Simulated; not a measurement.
# RbIn2Te4, PBE with spin-orbit coupling: a self-consistent calculation at fixed positions

Program: an electronic-structure code (development build), plane waves with its own PAW datasets. The cell is a known structure type with other elements put in, at an estimated volume. It was generated, and needn't be a real material.

## Input

Lengths are in Å, energies in eV and positions fractional. Keys for the starting density, mixing and convergence are left out.

```yaml
crystal:
  lattice:
    - [0.0, 6.494947, 0.0]
    - [6.494947, 0.0, 0.0]
    - [3.247473, 3.247473, -6.490237]
  atoms:
    - { symbol: Rb, position: [0.0, 0.0, 0.0] }
    - { symbol: In, position: [0.5, 0.5, 0.0] }
    - { symbol: In, position: [0.75, 0.25, 0.5] }
    - { symbol: Te, position: [0.37, 0.39, 0.74] }
    - { symbol: Te, position: [0.61, 0.11, 0.26] }
    - { symbol: Te, position: [0.89, 0.87, 0.74] }
    - { symbol: Te, position: [0.13, 0.63, 0.26] }
kpoints:
  mp_grid: { grid: [3, 3, 3], shift: [0.0, 0.0, 0.0] }
magnetization:
  noncollinear: true
  spin_orbit: true
scf:
  occupations: { method: fermi_dirac, width: 0.0623 }
hamiltonian:
  pseudopotentials: { kind: paw_fr }
  xc: pbe
basis:
  ecutwfc: 420
```

## Result

- Free energy: -42397.7719 eV per cell, -6056.8246 eV per atom (its zero depends on the PAW datasets)
- Energy extrapolated to zero smearing: -42397.7244 eV per cell
- Valence electrons: 99
- k-points at the start of the run: 6
- Spin: spinor wavefunctions, with every site's spin moment under 0.01 μB

Electrons near each atom are the smooth valence density's integral over a sphere (radii in Å: Rb 1.40, In 1.40, Te 1.40). The spheres may overlap, only waves up to 11 Å⁻¹ are summed, and the values aren't ionic charges.

| Atom | Electrons |
|---|---|
| Rb 1 | 7.73 |
| In 2 | 11.40 |
| In 3 | 11.39 |
| Te 4 | 14.14 |
| Te 5 | 14.14 |
| Te 6 | 14.14 |
| Te 7 | 14.14 |

Long-wave Fourier components of the smooth valence density, as its integral over the cell times exp(-iG·r), in electrons:

| h k l | d, Å | Re | Im |
|---|---|---|---|
| 0 0 1 | 6.490 | 3.75 | 0.00 |
| 0 1 0 | 5.808 | -3.86 | -8.34 |
| 0 1 1 | 5.808 | -3.86 | 8.34 |
| 1 0 0 | 5.808 | -3.86 | 8.34 |
| 1 0 1 | 5.808 | -3.86 | -8.34 |
| 1 1 1 | 4.593 | 5.97 | 0.00 |
| 1 -1 0 | 4.593 | 5.97 | 0.00 |
| 1 1 0 | 3.749 | 23.1 | 44.4 |
| 1 1 2 | 3.749 | 23.1 | -44.4 |
| 1 -1 1 | 3.749 | 23.1 | 44.4 |
| 1 -1 -1 | 3.749 | 23.1 | -44.4 |
| 0 1 2 | 3.601 | -3.44 | -10.2 |
| 0 1 -1 | 3.601 | -3.44 | 10.2 |
| 1 0 2 | 3.601 | -3.44 | 10.2 |

This state isn't known to be the ground state.
